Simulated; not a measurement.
# Cd4I4S4, r2SCAN: a self-consistent calculation at fixed positions

Program: an electronic-structure code (development build), plane waves with its own PAW datasets. The cell is a known structure type with other elements put in, then strained and with its atoms displaced. It was generated, and needn't be a real material.

## Input

Lengths are in Å, energies in eV and positions fractional. Keys for the starting density, mixing and convergence are left out.

```yaml
crystal:
  lattice:
    - [8.211114, 0.000417, -0.002314]
    - [0.0005, 9.855879, -0.003979]
    - [-0.001133, -0.001623, 4.021031]
  atoms:
    - { symbol: Cd, position: [0.148424, 0.137608, 0.268481] }
    - { symbol: Cd, position: [0.867914, 0.862995, 0.783385] }
    - { symbol: Cd, position: [0.620487, 0.382729, 0.259108] }
    - { symbol: Cd, position: [0.385818, 0.641455, 0.743741] }
    - { symbol: I, position: [0.471201, 0.836541, 0.247315] }
    - { symbol: I, position: [0.514471, 0.177451, 0.727213] }
    - { symbol: I, position: [0.98924, 0.688086, 0.269953] }
    - { symbol: I, position: [0.019222, 0.326328, 0.745887] }
    - { symbol: S, position: [0.814756, 0.030684, 0.24784] }
    - { symbol: S, position: [0.177081, 0.961717, 0.742467] }
    - { symbol: S, position: [0.330436, 0.477466, 0.220807] }
    - { symbol: S, position: [0.675433, 0.540549, 0.764865] }
kpoints:
  mp_grid: { grid: [3, 2, 5], shift: [0.0, 0.5, 0.0] }
magnetization:
  spin_polarized: false
scf:
  occupations: { method: cold, width: 0.0148 }
  lower_state_search: "off"
hamiltonian:
  pseudopotentials: { kind: paw }
  xc: r2scan
basis:
  ecutwfc: 500
```

## Result

- Free energy: -66809.0141 eV per cell, -5567.4178 eV per atom (its zero depends on the PAW datasets)
- Energy extrapolated to zero smearing: -66809.0138 eV per cell
- Valence electrons: 172
- k-points at the start of the run: 15
- Spin: not polarised

Electrons near each atom are the smooth valence density's integral over a sphere (radii in Å: Cd 1.40, I 1.40, S 1.32). The spheres may overlap, only waves up to 11 Å⁻¹ are summed, and the values aren't ionic charges.

| Atom | Electrons |
|---|---|
| Cd 1 | 18.57 |
| Cd 2 | 18.66 |
| Cd 3 | 18.67 |
| Cd 4 | 18.69 |
| I 5 | 15.07 |
| I 6 | 15.06 |
| I 7 | 15.08 |
| I 8 | 15.05 |
| S 9 | 5.10 |
| S 10 | 5.14 |
| S 11 | 5.18 |
| S 12 | 5.21 |

Long-wave Fourier components of the smooth valence density, as its integral over the cell times exp(-iG·r), in electrons:

| h k l | d, Å | Re | Im |
|---|---|---|---|
| 0 1 0 | 9.856 | 0.49 | 2.74 |
| 1 0 0 | 8.211 | -4.27 | -2.68 |
| 1 1 0 | 6.309 | 12.9 | -1.93 |
| 1 -1 0 | 6.308 | 17.7 | -3.24 |
| 0 2 0 | 4.928 | -23.1 | 2.63 |
| 1 2 0 | 4.226 | -39.8 | 6.53 |
| 1 -2 0 | 4.225 | 30.0 | 1.63 |
| 2 0 0 | 4.106 | 36.5 | 1.25 |
| 0 0 1 | 4.021 | -2.59 | -0.14 |
| 2 1 0 | 3.790 | -57.2 | 6.43 |
| 2 -1 0 | 3.790 | 46.8 | 1.01 |
| 0 1 -1 | 3.724 | 6.08 | 4.82 |
| 0 1 1 | 3.722 | -4.25 | 3.97 |
| 1 0 -1 | 3.612 | 4.74 | 2.32 |

This state isn't known to be the ground state.
